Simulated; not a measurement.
# Li4C4N4, r2SCAN: a self-consistent calculation at fixed positions

Program: an electronic-structure code (development build), plane waves with its own PAW datasets. The cell is strained, with displaced atoms. It was generated, and needn't be a real material.

## Input

Lengths are in Å, energies in eV and positions fractional. Keys for the starting density, mixing and convergence are left out.

```yaml
crystal:
  lattice:
    - [6.580134, 0.060963, 0.022693]
    - [0.081626, 8.851912, -0.028865]
    - [0.012982, -0.012333, 3.772841]
  atoms:
    - { symbol: Li, position: [0.47273, 0.375371, 0.241276] }
    - { symbol: Li, position: [0.526008, 0.618521, 0.751206] }
    - { symbol: Li, position: [0.964137, 0.122278, 0.762422] }
    - { symbol: Li, position: [0.029781, 0.876477, 0.256279] }
    - { symbol: C, position: [0.268554, 0.188622, 0.237114] }
    - { symbol: C, position: [0.735585, 0.80704, 0.748807] }
    - { symbol: C, position: [0.757592, 0.308962, 0.733144] }
    - { symbol: C, position: [0.237785, 0.686814, 0.248914] }
    - { symbol: "N", position: [0.135086, 0.093447, 0.238185] }
    - { symbol: "N", position: [0.85775, 0.906557, 0.744794] }
    - { symbol: "N", position: [0.643757, 0.402038, 0.75422] }
    - { symbol: "N", position: [0.353987, 0.586755, 0.254794] }
kpoints:
  mp_grid: { grid: [3, 2, 5], shift: [0.5, 0.0, 0.0] }
magnetization:
  spin_polarized: false
scf:
  occupations: { method: gaussian, width: 0.055 }
  lower_state_search: "off"
hamiltonian:
  pseudopotentials: { kind: paw }
  xc: r2scan
basis:
  ecutwfc: 500
```

## Result

- Free energy: -3369.8604 eV per cell, -280.8217 eV per atom (its zero depends on the PAW datasets)
- Energy extrapolated to zero smearing: -3369.8604 eV per cell
- Valence electrons: 48
- k-points at the start of the run: 16
- Spin: not polarised

Electrons near each atom are the smooth valence density's integral over a sphere (radii in Å: Li 1.40, C 1.06, N 1.02). The spheres may overlap, only waves up to 11 Å⁻¹ are summed, and the values aren't ionic charges.

| Atom | Electrons |
|---|---|
| Li 1 | 2.99 |
| Li 2 | 2.91 |
| Li 3 | 2.98 |
| Li 4 | 2.94 |
| C 5 | 4.25 |
| C 6 | 4.35 |
| C 7 | 4.77 |
| C 8 | 4.53 |
| N 9 | 5.24 |
| N 10 | 5.29 |
| N 11 | 5.54 |
| N 12 | 5.40 |

Long-wave Fourier components of the smooth valence density, as its integral over the cell times exp(-iG·r), in electrons:

| h k l | d, Å | Re | Im |
|---|---|---|---|
| 0 1 0 | 8.851 | -0.13 | -0.36 |
| 1 0 0 | 6.579 | -0.03 | 0.20 |
| 1 1 0 | 5.328 | 15.9 | 0.69 |
| 1 -1 0 | 5.234 | 15.3 | -0.01 |
| 0 2 0 | 4.425 | -2.05 | 0.02 |
| 0 0 1 | 3.773 | 0.28 | 0.04 |
| 1 2 0 | 3.704 | -16.8 | -0.87 |
| 1 -2 0 | 3.641 | 16.8 | -0.27 |
| 0 1 -1 | 3.479 | 0.24 | -0.60 |
| 0 1 1 | 3.462 | 0.30 | -0.39 |
| 2 0 0 | 3.290 | -5.40 | 0.07 |
| 1 0 1 | 3.283 | -22.8 | -0.81 |
| 1 0 -1 | 3.263 | 22.7 | -0.42 |
| 2 1 0 | 3.102 | -3.32 | -0.11 |

This state isn't known to be the ground state.
